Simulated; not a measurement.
# Sc3Ag3, a composed functional: a self-consistent calculation at fixed positions

Program: an electronic-structure code (development build), plane waves with its own PAW datasets. The cell is a slab in vacuum. It was generated, and needn't be a real material.

## Input

Lengths are in Å, energies in eV and positions fractional. Keys for the starting density, mixing and convergence are left out.

```yaml
crystal:
  lattice:
    - [3.534664, 0.0, 0.0]
    - [0.073985, -4.891294, 0.0]
    - [0.0, 0.0, 16.075032]
  atoms:
    - { symbol: Sc, position: [0.453487, 0.735176, 0.080404] }
    - { symbol: Sc, position: [0.531648, 0.21315, 0.248572] }
    - { symbol: Sc, position: [0.475033, 0.748184, 0.37965] }
    - { symbol: Ag, position: [0.014537, 0.288977, 0.080188] }
    - { symbol: Ag, position: [0.109422, 0.668894, 0.220061] }
    - { symbol: Ag, position: [0.0048, 0.183927, 0.382396] }
kpoints:
  mp_grid: { grid: [5, 4, 1], shift: [0.5, 0.0, 0.0] }
magnetization:
  spin_polarized: false
scf:
  occupations: { method: fermi_dirac }
  lower_state_search: "off"
hamiltonian:
  pseudopotentials: { kind: paw }
  xc: { exchange: { rpw86: 0.51, rpbe: 0.49 }, correlation: pbe }
basis:
  ecutwfc: 420
```

## Result

- Free energy: -29297.0164 eV per cell, -4882.8361 eV per atom (its zero depends on the PAW datasets)
- Energy extrapolated to zero smearing: -29296.8870 eV per cell
- Valence electrons: 90
- k-points at the start of the run: 11
- Spin: not polarised

Electrons near each atom are the smooth valence density's integral over a sphere (radii in Å: Sc 1.40, Ag 1.40). The spheres may overlap, only waves up to 11 Å⁻¹ are summed, and the values aren't ionic charges.

| Atom | Electrons |
|---|---|
| Sc 1 | 9.44 |
| Sc 2 | 9.47 |
| Sc 3 | 9.41 |
| Ag 4 | 18.05 |
| Ag 5 | 18.19 |
| Ag 6 | 18.14 |

Long-wave Fourier components of the smooth valence density, as its integral over the cell times exp(-iG·r), in electrons:

| h k l | d, Å | Re | Im |
|---|---|---|---|
| 0 0 1 | 16.075 | 7.74 | -63.3 |
| 0 0 2 | 8.037 | -9.61 | -2.57 |
| 0 0 3 | 5.358 | 8.07 | -22.5 |
| 0 1 0 | 4.891 | -4.19 | -7.80 |
| 0 1 1 | 4.679 | -12.2 | 4.64 |
| 0 1 -1 | 4.679 | -8.29 | -2.72 |
| 0 1 2 | 4.178 | 8.29 | 3.06 |
| 0 1 -2 | 4.178 | -1.67 | -22.0 |
| 0 0 4 | 4.019 | -13.8 | -6.48 |
| 0 1 3 | 3.612 | -8.02 | -14.7 |
| 0 1 -3 | 3.612 | 21.7 | -5.47 |
| 1 0 0 | 3.534 | 18.2 | -12.4 |
| 1 0 1 | 3.452 | -6.93 | -15.0 |
| 1 0 -1 | 3.452 | 12.9 | 8.23 |

This state isn't known to be the ground state.
